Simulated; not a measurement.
# FeSc3C4, HSE06: a self-consistent calculation at fixed positions

Program: an electronic-structure code (development build), plane waves with its own PAW datasets. The cell matches entry 4109720 of the Crystallography Open Database, at 1.034 times its volume per atom.

## Input

Lengths are in Å, energies in eV and positions fractional. Keys for the starting density, mixing and convergence are left out.

```yaml
crystal:
  lattice:
    - [0.0, 4.431535, 0.0]
    - [3.407138, 0.0, 0.0]
    - [1.703569, 2.215767, -6.116596]
  atoms:
    - { symbol: Fe, position: [0.0, 0.5, 0.0] }
    - { symbol: Sc, position: [0.5, 0.0, 0.0] }
    - { symbol: Sc, position: [0.81111, 0.81111, 0.37778] }
    - { symbol: Sc, position: [0.18889, 0.18889, 0.62222] }
    - { symbol: C, position: [0.4598, 0.6252, 0.7496] }
    - { symbol: C, position: [0.7906, 0.6252, 0.7496] }
    - { symbol: C, position: [0.5402, 0.3748, 0.2504] }
    - { symbol: C, position: [0.2094, 0.3748, 0.2504] }
kpoints:
  mp_grid: { grid: [3, 4, 2], shift: [0, 0, 0] }
magnetization:
  spin_polarized: false
scf:
  occupations: { method: fermi_dirac }
hamiltonian:
  pseudopotentials: { kind: paw }
  xc: hse06
basis:
  ecutwfc: 420
```

## Result

The hybrid ran on the mesh above. Its free energy and density were then corrected to a 4×6×3 mesh, by adding the change that a PBE run showed between the two meshes.

- Free energy: -11893.1349 eV per cell, -1486.6419 eV per atom (its zero depends on the PAW datasets)
- Valence electrons: 65
- k-points at the start of the run: 14
- Spin: not polarised

Electrons near each atom are the smooth valence density's integral over a sphere (radii in Å: Fe 1.40, Sc 1.40, C 1.06). The spheres may overlap, only waves up to 11 Å⁻¹ are summed, and the values aren't ionic charges.

| Atom | Electrons |
|---|---|
| Fe 1 | 16.16 |
| Sc 2 | 9.84 |
| Sc 3 | 9.74 |
| Sc 4 | 9.74 |
| C 5 | 4.08 |
| C 6 | 4.08 |
| C 7 | 4.08 |
| C 8 | 4.08 |

Long-wave Fourier components of the smooth valence density, as its integral over the cell times exp(-iG·r), in electrons:

| h k l | d, Å | Re | Im |
|---|---|---|---|
| 0 0 1 | 6.117 | 10.5 | 0.00 |
| 1 0 0 | 4.167 | 7.09 | 0.00 |
| 1 0 1 | 4.167 | 7.10 | 0.00 |
| 0 1 0 | 3.282 | -7.48 | 0.00 |
| 0 1 1 | 3.282 | -7.48 | 0.00 |
| 0 0 2 | 3.058 | 8.96 | 0.00 |
| 1 0 2 | 3.001 | -3.00 | 0.00 |
| 1 0 -1 | 3.001 | -2.99 | 0.00 |
| 1 1 1 | 2.701 | -0.71 | 0.00 |
| 1 -1 0 | 2.701 | -0.72 | 0.00 |
| 0 1 2 | 2.615 | -9.18 | 0.00 |
| 0 1 -1 | 2.615 | -9.18 | 0.00 |
| 1 1 0 | 2.471 | -22.9 | 0.00 |
| 1 1 2 | 2.471 | -22.8 | 0.00 |

This state isn't known to be the ground state.
